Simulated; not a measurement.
# TmHf, HSE06: a self-consistent calculation at fixed positions

Program: an electronic-structure code (development build), plane waves with its own PAW datasets. The cell is a known structure type with other elements put in, at an estimated volume. It was generated, and needn't be a real material.

## Input

Lengths are in Å, energies in eV and positions fractional. Keys for the starting density, mixing and convergence are left out.

```yaml
crystal:
  lattice:
    - [3.608691, 0.0, 0.0]
    - [0.0, 3.608691, 0.0]
    - [0.0, 0.0, 3.608691]
  atoms:
    - { symbol: Tm, position: [0.5, 0.5, 0.5], spin: 2.0 }
    - { symbol: Hf, position: [0.0, 0.0, 0.0] }
kpoints:
  mp_grid: { grid: [5, 5, 5], shift: [0, 0, 0] }
magnetization:
  spin_polarized: true
scf:
  occupations: { method: fermi_dirac }
hamiltonian:
  pseudopotentials: { kind: paw }
  xc: hse06
basis:
  ecutwfc: 420
```

## Result

- Free energy: -28631.2387 eV per cell, -14315.6194 eV per atom (its zero depends on the PAW datasets)
- Energy extrapolated to zero smearing: -28631.2008 eV per cell
- Valence electrons: 49
- k-points at the start of the run: 10
- Spin: collinear
- Total spin moment of the cell: about 3.6 μB

Electrons near each atom are the smooth valence density's integral over a sphere (radii in Å: Tm 1.40, Hf 1.40). The spheres may overlap, only waves up to 11 Å⁻¹ are summed, and the values aren't ionic charges. The spin moments are the program's own, from other spheres that don't overlap.

| Atom | Electrons | Spin moment, μB |
|---|---|---|
| Tm 1 | 20.85 | 2.36 |
| Hf 2 | 24.00 | 0.53 |

Long-wave Fourier components of the smooth valence density, as its integral over the cell times exp(-iG·r), in electrons:

| h k l | d, Å | Re | Im |
|---|---|---|---|
| 0 0 1 | 3.609 | 2.13 | 0.00 |
| 0 1 0 | 3.609 | 2.14 | 0.00 |
| 1 0 0 | 3.609 | 2.14 | 0.00 |
| 0 1 1 | 2.552 | 29.3 | 0.00 |
| 0 1 -1 | 2.552 | 29.3 | 0.00 |
| 1 0 1 | 2.552 | 29.3 | 0.00 |
| 1 0 -1 | 2.552 | 29.3 | 0.00 |
| 1 1 0 | 2.552 | 29.3 | 0.00 |
| 1 -1 0 | 2.552 | 29.3 | 0.00 |
| 1 1 1 | 2.083 | 0.77 | 0.00 |
| 1 1 -1 | 2.083 | 0.77 | 0.00 |
| 1 -1 1 | 2.083 | 0.78 | 0.00 |
| 1 -1 -1 | 2.083 | 0.78 | 0.00 |
| 0 0 2 | 1.804 | 21.1 | 0.00 |

This state isn't known to be the ground state. A hybrid can settle in a wrong state on a partly filled d or f shell, so these values are doubtful.
